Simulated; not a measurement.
# S3RuSr2, PBE with spin-orbit coupling: a self-consistent calculation at fixed positions

Program: an electronic-structure code (development build), plane waves with its own PAW datasets. The cell is a known structure type with other elements put in, at an estimated volume. It was generated, and needn't be a real material.

## Input

Lengths are in Å, energies in eV and positions fractional. Keys for the starting density, mixing and convergence are left out.

```yaml
crystal:
  lattice:
    - [0.0, 3.943227, 0.0]
    - [4.44017, 0.0, 0.0]
    - [2.220085, 1.971614, -7.157197]
  atoms:
    - { symbol: S, position: [0.0, 0.5, 0.0] }
    - { symbol: Ru, position: [0.0, 0.0, 0.0] }
    - { symbol: S, position: [0.161, 0.161, 0.678] }
    - { symbol: S, position: [0.839, 0.839, 0.322] }
    - { symbol: Sr, position: [0.353, 0.353, 0.294] }
    - { symbol: Sr, position: [0.647, 0.647, 0.706] }
kpoints:
  mp_grid: { grid: [5, 4, 3], shift: [0.5, 0.0, 0.5] }
magnetization:
  noncollinear: true
  spin_orbit: true
scf:
  occupations: { method: fermi_dirac }
hamiltonian:
  pseudopotentials: { kind: paw_fr }
  xc: pbe
basis:
  ecutwfc: 420
```

## Result

- Free energy: -15683.3944 eV per cell, -2613.8991 eV per atom (its zero depends on the PAW datasets)
- Energy extrapolated to zero smearing: -15683.3259 eV per cell
- Valence electrons: 54
- k-points at the start of the run: 31
- Spin: spinor wavefunctions, with every site's spin moment under 0.01 μB

Electrons near each atom are the smooth valence density's integral over a sphere (radii in Å: S 1.32, Ru 1.40, Sr 1.40). The spheres may overlap, only waves up to 11 Å⁻¹ are summed, and the values aren't ionic charges.

| Atom | Electrons |
|---|---|
| S 1 | 5.77 |
| Ru 2 | 15.44 |
| S 3 | 5.52 |
| S 4 | 5.52 |
| Sr 5 | 8.14 |
| Sr 6 | 8.14 |

Long-wave Fourier components of the smooth valence density, as its integral over the cell times exp(-iG·r), in electrons:

| h k l | d, Å | Re | Im |
|---|---|---|---|
| 0 0 1 | 7.157 | 10.5 | 0.00 |
| 0 1 0 | 4.241 | 4.77 | 0.00 |
| 0 1 1 | 4.241 | 4.77 | 0.00 |
| 1 0 0 | 3.802 | 11.8 | 0.00 |
| 1 0 1 | 3.802 | 11.8 | 0.00 |
| 0 0 2 | 3.579 | 0.72 | 0.00 |
| 0 1 2 | 3.251 | 10.7 | 0.00 |
| 0 1 -1 | 3.251 | 10.7 | 0.00 |
| 1 0 2 | 3.040 | 15.7 | 0.00 |
| 1 0 -1 | 3.040 | 15.7 | 0.00 |
| 1 1 1 | 2.948 | 21.1 | 0.00 |
| 1 -1 0 | 2.948 | 21.1 | 0.00 |
| 1 1 0 | 2.726 | 2.31 | 0.00 |
| 1 1 2 | 2.726 | 2.31 | 0.00 |

This state isn't known to be the ground state.
